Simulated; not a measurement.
# LuNaS2, a composed functional: a self-consistent calculation at fixed positions

Program: an electronic-structure code (development build), plane waves with its own PAW datasets. The cell is strained, with displaced atoms. It was generated, and needn't be a real material.

## Input

Lengths are in Å, energies in eV and positions fractional. Keys for the starting density, mixing and convergence are left out.

```yaml
crystal:
  lattice:
    - [3.94159, -0.00501, 0.012954]
    - [-1.975134, 3.385326, -0.005513]
    - [0.024922, -2.253318, 6.661021]
  atoms:
    - { symbol: Lu, position: [0.494931, 0.992288, 0.491679] }
    - { symbol: Na, position: [0.003644, 0.006345, 0.003345] }
    - { symbol: S, position: [0.249278, 0.487433, 0.726207] }
    - { symbol: S, position: [0.763708, 0.522086, 0.269643] }
kpoints:
  mp_grid: { grid: [5, 6, 3], shift: [0.5, 0.5, 0.5] }
magnetization:
  spin_polarized: false
scf:
  occupations: { method: fermi_dirac }
  lower_state_search: "off"
hamiltonian:
  pseudopotentials: { kind: paw }
  xc:
    exchange: { pbe: { weight: 1.0, kappa: 1.039, mu: 0.1026 } }
    correlation: pbe
basis:
  ecutwfc: 420
```

## Result

- Free energy: -17802.9024 eV per cell, -4450.7256 eV per atom (its zero depends on the PAW datasets)
- Energy extrapolated to zero smearing: -17802.9024 eV per cell
- Valence electrons: 46
- k-points at the start of the run: 45
- Spin: not polarised

Electrons near each atom are the smooth valence density's integral over a sphere (radii in Å: Lu 1.40, Na 1.40, S 1.32). The spheres may overlap, only waves up to 11 Å⁻¹ are summed, and the values aren't ionic charges.

| Atom | Electrons |
|---|---|
| Lu 1 | 22.82 |
| Na 2 | 8.26 |
| S 3 | 5.34 |
| S 4 | 5.38 |

Long-wave Fourier components of the smooth valence density, as its integral over the cell times exp(-iG·r), in electrons:

| h k l | d, Å | Re | Im |
|---|---|---|---|
| 0 0 1 | 6.662 | -15.8 | -1.35 |
| 1 -1 0 | 3.358 | -10.8 | 0.41 |
| 1 0 0 | 3.357 | -11.0 | -0.75 |
| 0 1 -1 | 3.335 | -11.0 | -0.08 |
| 0 0 2 | 3.331 | 18.9 | 1.45 |
| 1 -1 1 | 3.232 | 18.7 | 0.60 |
| 1 0 -1 | 3.215 | 18.7 | -0.05 |
| 0 1 0 | 3.205 | 18.7 | 0.77 |
| 1 0 1 | 2.820 | 27.6 | 0.97 |
| 1 -1 -1 | 2.809 | 27.5 | -1.00 |
| 0 1 -2 | 2.800 | 27.5 | -1.17 |
| 1 -1 2 | 2.601 | -8.52 | -1.52 |
| 1 0 -2 | 2.583 | -8.43 | 1.18 |
| 0 1 1 | 2.583 | -8.33 | -1.97 |

This state isn't known to be the ground state.
